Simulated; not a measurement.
# Ru4La2, ωPBEh: a self-consistent calculation at fixed positions

Program: an electronic-structure code (development build), plane waves with its own PAW datasets. The cell is strained, with displaced atoms. It was generated, and needn't be a real material.

## Input

Lengths are in Å, energies in eV and positions fractional. Keys for the starting density, mixing and convergence are left out.

```yaml
crystal:
  lattice:
    - [-0.012984, 4.060905, 3.950197]
    - [3.82459, 0.219705, 3.717508]
    - [3.94075, 3.944376, 0.103545]
  atoms:
    - { symbol: Ru, position: [0.621456, 0.630982, 0.629614] }
    - { symbol: Ru, position: [0.114752, 0.626636, 0.634506] }
    - { symbol: Ru, position: [0.631812, 0.611144, 0.130094] }
    - { symbol: Ru, position: [0.631465, 0.138844, 0.630195] }
    - { symbol: La, position: [0.997519, 0.998186, 0.015255] }
    - { symbol: La, position: [0.263533, 0.227894, 0.25384] }
kpoints:
  mp_grid: { grid: [2, 3, 3], shift: [0, 0, 0] }
magnetization:
  spin_polarized: false
scf:
  occupations: { method: cold, width: 0.0139 }
hamiltonian:
  pseudopotentials: { kind: paw }
  xc: wpbeh
basis:
  ecutwfc: 420
```

## Result

The hybrid ran on the mesh above. Its free energy and density were then corrected to a 4×4×4 mesh, by adding the change that a PBE run showed between the two meshes.

- Free energy: -36013.3822 eV per cell, -6002.2304 eV per atom (its zero depends on the PAW datasets)
- Valence electrons: 86
- k-points at the start of the run: 10
- Spin: not polarised

Electrons near each atom are the smooth valence density's integral over a sphere (radii in Å: Ru 1.40, La 1.40). The spheres may overlap, only waves up to 11 Å⁻¹ are summed, and the values aren't ionic charges.

| Atom | Electrons |
|---|---|
| Ru 1 | 15.21 |
| Ru 2 | 15.20 |
| Ru 3 | 15.23 |
| Ru 4 | 15.24 |
| La 5 | 8.33 |
| La 6 | 8.34 |

Long-wave Fourier components of the smooth valence density, as its integral over the cell times exp(-iG·r), in electrons:

| h k l | d, Å | Re | Im |
|---|---|---|---|
| 1 0 0 | 4.589 | -10.6 | 12.4 |
| 1 1 1 | 4.565 | -12.3 | -10.6 |
| 0 0 1 | 4.402 | -10.5 | 11.3 |
| 0 1 0 | 4.229 | -11.3 | 10.1 |
| 0 1 1 | 3.886 | -0.84 | -1.30 |
| 1 0 1 | 3.880 | -0.10 | 0.19 |
| 1 1 0 | 3.770 | 1.18 | -0.28 |
| 2 1 1 | 2.831 | 6.77 | -2.83 |
| 1 1 2 | 2.786 | 6.56 | -2.02 |
| 1 0 -1 | 2.755 | 6.59 | -0.48 |
| 1 -1 0 | 2.707 | 6.24 | -2.41 |
| 1 2 1 | 2.659 | 6.29 | 3.85 |
| 0 1 -1 | 2.592 | 5.70 | 0.61 |
| 2 1 2 | 2.405 | 13.8 | -13.1 |

This state isn't known to be the ground state.
